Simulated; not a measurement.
# Be2HgSe4, a composed functional: a self-consistent calculation at fixed positions

Program: an electronic-structure code (development build), plane waves with its own PAW datasets. The cell is a known structure type with other elements put in, at an estimated volume, with no exact symmetry. It was generated, and needn't be a real material.

## Input

Lengths are in Å, energies in eV and positions fractional. Keys for the starting density, mixing and convergence are left out.

```yaml
crystal:
  lattice:
    - [-0.01687766, 5.52321836, -0.03659183]
    - [5.49446771, -0.01687766, 0.06234087]
    - [2.68052106, 2.78737503, -5.24713694]
  atoms:
    - { symbol: Be, position: [0.465236, 0.505557, 0.978877] }
    - { symbol: Hg, position: [0.028732, 0.082471, 0.959502] }
    - { symbol: Be, position: [0.746055, 0.25813, 0.499883] }
    - { symbol: Se, position: [0.409067, 0.420522, 0.752236] }
    - { symbol: Se, position: [0.556558, 0.144362, 0.279863] }
    - { symbol: Se, position: [0.891244, 0.852012, 0.691457] }
    - { symbol: Se, position: [0.138623, 0.628277, 0.262179] }
kpoints:
  mp_grid: { grid: [4, 4, 4], shift: [0.5, 0.0, 0.0] }
magnetization:
  spin_polarized: false
scf:
  occupations: { method: fermi_dirac, width: 0.1372 }
  lower_state_search: "off"
hamiltonian:
  pseudopotentials: { kind: paw }
  xc: { exchange: { b88: 0.79, slater: 0.21 }, correlation: lyp }
basis:
  ecutwfc: 420
```

## Result

- Free energy: -35741.1382 eV per cell, -5105.8769 eV per atom (its zero depends on the PAW datasets)
- Energy extrapolated to zero smearing: -35740.9736 eV per cell
- Valence electrons: 88
- k-points at the start of the run: 32
- Spin: not polarised

Electrons near each atom are the smooth valence density's integral over a sphere (radii in Å: Be 1.31, Hg 1.40, Se 1.40). The spheres may overlap, only waves up to 11 Å⁻¹ are summed, and the values aren't ionic charges.

| Atom | Electrons |
|---|---|
| Be 1 | 2.43 |
| Hg 2 | 18.71 |
| Be 3 | 1.69 |
| Se 4 | 15.45 |
| Se 5 | 14.93 |
| Se 6 | 14.86 |
| Se 7 | 14.93 |

Long-wave Fourier components of the smooth valence density, as its integral over the cell times exp(-iG·r), in electrons:

| h k l | d, Å | Re | Im |
|---|---|---|---|
| 0 0 1 | 5.259 | 7.87 | 3.73 |
| 1 0 1 | 4.916 | 6.67 | -1.44 |
| 0 1 0 | 4.915 | 8.14 | -5.75 |
| 1 0 0 | 4.864 | 10.0 | -6.48 |
| 0 1 1 | 4.825 | 6.34 | -9.17 |
| 1 -1 0 | 3.906 | 15.5 | -2.80 |
| 1 1 1 | 3.883 | 15.6 | -5.61 |
| 1 -1 1 | 3.174 | 7.54 | 51.6 |
| 1 1 0 | 3.134 | 13.8 | 34.6 |
| 1 1 2 | 3.114 | 12.3 | -41.5 |
| 1 -1 -1 | 3.099 | 16.1 | -38.4 |
| 0 1 -1 | 2.986 | 8.68 | -7.77 |
| 1 0 2 | 2.977 | 21.3 | 1.09 |
| 1 0 -1 | 2.942 | 13.8 | -9.97 |

This state isn't known to be the ground state.
